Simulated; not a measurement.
# Te2Ni2Ho7, PBE: a self-consistent calculation at fixed positions

Program: an electronic-structure code (development build), plane waves with its own PAW datasets. The cell is a slab in vacuum. It was generated, and needn't be a real material.

## Input

Lengths are in Å, energies in eV and positions fractional. Keys for the starting density, mixing and convergence are left out.

```yaml
crystal:
  lattice:
    - [9.213967, 0.0, 0.0]
    - [3.215381, -8.801345, 0.0]
    - [0.0, 0.0, 11.256406]
  atoms:
    - { symbol: Te, position: [0.238437, 0.791316, 0.259394] }
    - { symbol: Ni, position: [0.264462, 0.246197, 0.192776] }
    - { symbol: Ni, position: [0.792908, 0.795134, 0.182934] }
    - { symbol: Te, position: [0.651821, 0.41162, 0.248093] }
    - { symbol: Ho, position: [0.092601, 0.648485, 0.066799] }
    - { symbol: Ho, position: [0.32775, 0.930613, 0.070684] }
    - { symbol: Ho, position: [0.89856, 0.06443, 0.135835] }
    - { symbol: Ho, position: [0.710984, 0.561428, 0.055299] }
    - { symbol: Ho, position: [0.451647, 0.276107, 0.043172] }
    - { symbol: Ho, position: [0.543638, 0.064666, 0.257802] }
    - { symbol: Ho, position: [0.907459, 0.467183, 0.296425] }
kpoints:
  mp_grid: { grid: [2, 2, 1], shift: [0.0, 0.5, 0.0] }
magnetization:
  spin_polarized: false
scf:
  occupations: { method: fermi_dirac }
  lower_state_search: "off"
hamiltonian:
  pseudopotentials: { kind: paw }
  xc: pbe
basis:
  ecutwfc: 420
```

## Result

- Free energy: -104854.7684 eV per cell, -9532.2517 eV per atom (its zero depends on the PAW datasets)
- Energy extrapolated to zero smearing: -104852.2193 eV per cell
- Valence electrons: 215
- k-points at the start of the run: 2
- Spin: not polarised

Electrons near each atom are the smooth valence density's integral over a sphere (radii in Å: Te 1.40, Ni 1.38, Ho 1.40). The spheres may overlap, only waves up to 11 Å⁻¹ are summed, and the values aren't ionic charges.

| Atom | Electrons |
|---|---|
| Te 1 | 14.16 |
| Ni 2 | 17.40 |
| Ni 3 | 17.29 |
| Te 4 | 14.32 |
| Ho 5 | 18.87 |
| Ho 6 | 18.96 |
| Ho 7 | 18.85 |
| Ho 8 | 18.99 |
| Ho 9 | 19.01 |
| Ho 10 | 18.99 |
| Ho 11 | 19.02 |

Long-wave Fourier components of the smooth valence density, as its integral over the cell times exp(-iG·r), in electrons:

| h k l | d, Å | Re | Im |
|---|---|---|---|
| 0 0 1 | 11.256 | 94.1 | -147 |
| 0 1 0 | 8.801 | -1.91 | -1.37 |
| 1 0 0 | 8.655 | -7.57 | 9.36 |
| 1 1 0 | 7.614 | -21.1 | 4.79 |
| 0 1 1 | 6.934 | -0.93 | 1.16 |
| 0 1 -1 | 6.934 | 7.78 | 10.9 |
| 1 0 1 | 6.861 | 5.55 | -6.69 |
| 1 0 -1 | 6.861 | -21.0 | -6.68 |
| 1 1 1 | 6.307 | -1.67 | 28.8 |
| 1 1 -1 | 6.307 | -4.91 | -7.25 |
| 0 0 2 | 5.628 | -33.7 | -77.1 |
| 1 -1 0 | 5.325 | -16.2 | -59.6 |
| 1 -1 1 | 4.813 | -17.9 | -16.8 |
| 1 -1 -1 | 4.813 | 45.4 | -45.5 |

This state isn't known to be the ground state.
